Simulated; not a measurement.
# Si2EuPt2, LDA +U with spin-orbit coupling: a self-consistent calculation at fixed positions

Program: an electronic-structure code (development build), plane waves with its own PAW datasets. The cell is a known structure type with other elements put in, at an estimated volume. It was generated, and needn't be a real material.

## Input

Lengths are in Å, energies in eV and positions fractional. Keys for the starting density, mixing and convergence are left out.

```yaml
crystal:
  lattice:
    - [0.0, 4.350186, 0.0]
    - [4.350186, 0.0, 0.0]
    - [2.175093, 2.175093, -4.984042]
  atoms:
    - { symbol: Si, position: [0.375, 0.375, 0.25] }
    - { symbol: Si, position: [0.625, 0.625, 0.75] }
    - { symbol: Eu, position: [0.0, 0.0, 0.0] }
    - { symbol: Pt, position: [0.75, 0.25, 0.5] }
    - { symbol: Pt, position: [0.25, 0.75, 0.5] }
kpoints:
  mp_grid: { grid: [5, 5, 4], shift: [0.5, 0.5, 0.0] }
magnetization:
  noncollinear: true
  spin_orbit: true
scf:
  occupations: { method: fermi_dirac }
hamiltonian:
  pseudopotentials: { kind: paw_fr }
  xc: lda
  hubbard:
    projectors: all-electron-ortho-atomic
    sites: [{ species: Pt, l: d, u_eff: 5.0 }]
basis:
  ecutwfc: 420
```

## Result

- Free energy: -34343.7829 eV per cell, -6868.7566 eV per atom (its zero depends on the PAW datasets)
- Energy extrapolated to zero smearing: -34343.6013 eV per cell
- Valence electrons: 61
- k-points at the start of the run: 33
- Spin: spinor wavefunctions, with every site's spin moment under 0.01 μB

Electrons near each atom are the smooth valence density's integral over a sphere (radii in Å: Si 1.40, Eu 1.40, Pt 1.40). The spheres may overlap, only waves up to 11 Å⁻¹ are summed, and the values aren't ionic charges.

| Atom | Electrons |
|---|---|
| Si 1 | 3.51 |
| Si 2 | 3.51 |
| Eu 3 | 14.64 |
| Pt 4 | 17.21 |
| Pt 5 | 17.21 |

Eigenvalues of the Hubbard occupation matrices (spin and orbital together):

- Pt 4 5d: 0.89 0.89 0.90 0.90 0.90 0.90 0.94 0.94 0.95 0.95
- Pt 5 5d: 0.89 0.89 0.90 0.90 0.90 0.90 0.94 0.94 0.95 0.95

Long-wave Fourier components of the smooth valence density, as its integral over the cell times exp(-iG·r), in electrons:

| h k l | d, Å | Re | Im |
|---|---|---|---|
| 0 0 1 | 4.984 | -16.5 | 0.00 |
| 0 1 0 | 3.987 | 9.13 | 0.00 |
| 0 1 1 | 3.987 | 9.13 | 0.00 |
| 1 0 0 | 3.987 | 9.13 | 0.00 |
| 1 0 1 | 3.987 | 9.13 | 0.00 |
| 1 1 1 | 3.076 | -10.4 | 0.00 |
| 1 -1 0 | 3.076 | -10.4 | 0.00 |
| 0 1 2 | 2.641 | 9.34 | 0.00 |
| 0 1 -1 | 2.641 | 9.33 | 0.00 |
| 1 0 2 | 2.641 | 9.34 | 0.00 |
| 1 0 -1 | 2.641 | 9.33 | 0.00 |
| 1 1 0 | 2.618 | 27.3 | 0.00 |
| 1 1 2 | 2.618 | 27.3 | 0.00 |
| 1 -1 1 | 2.618 | 27.3 | 0.00 |

A later search on this cell and these settings reached a lower state, so the state above isn't the ground state.
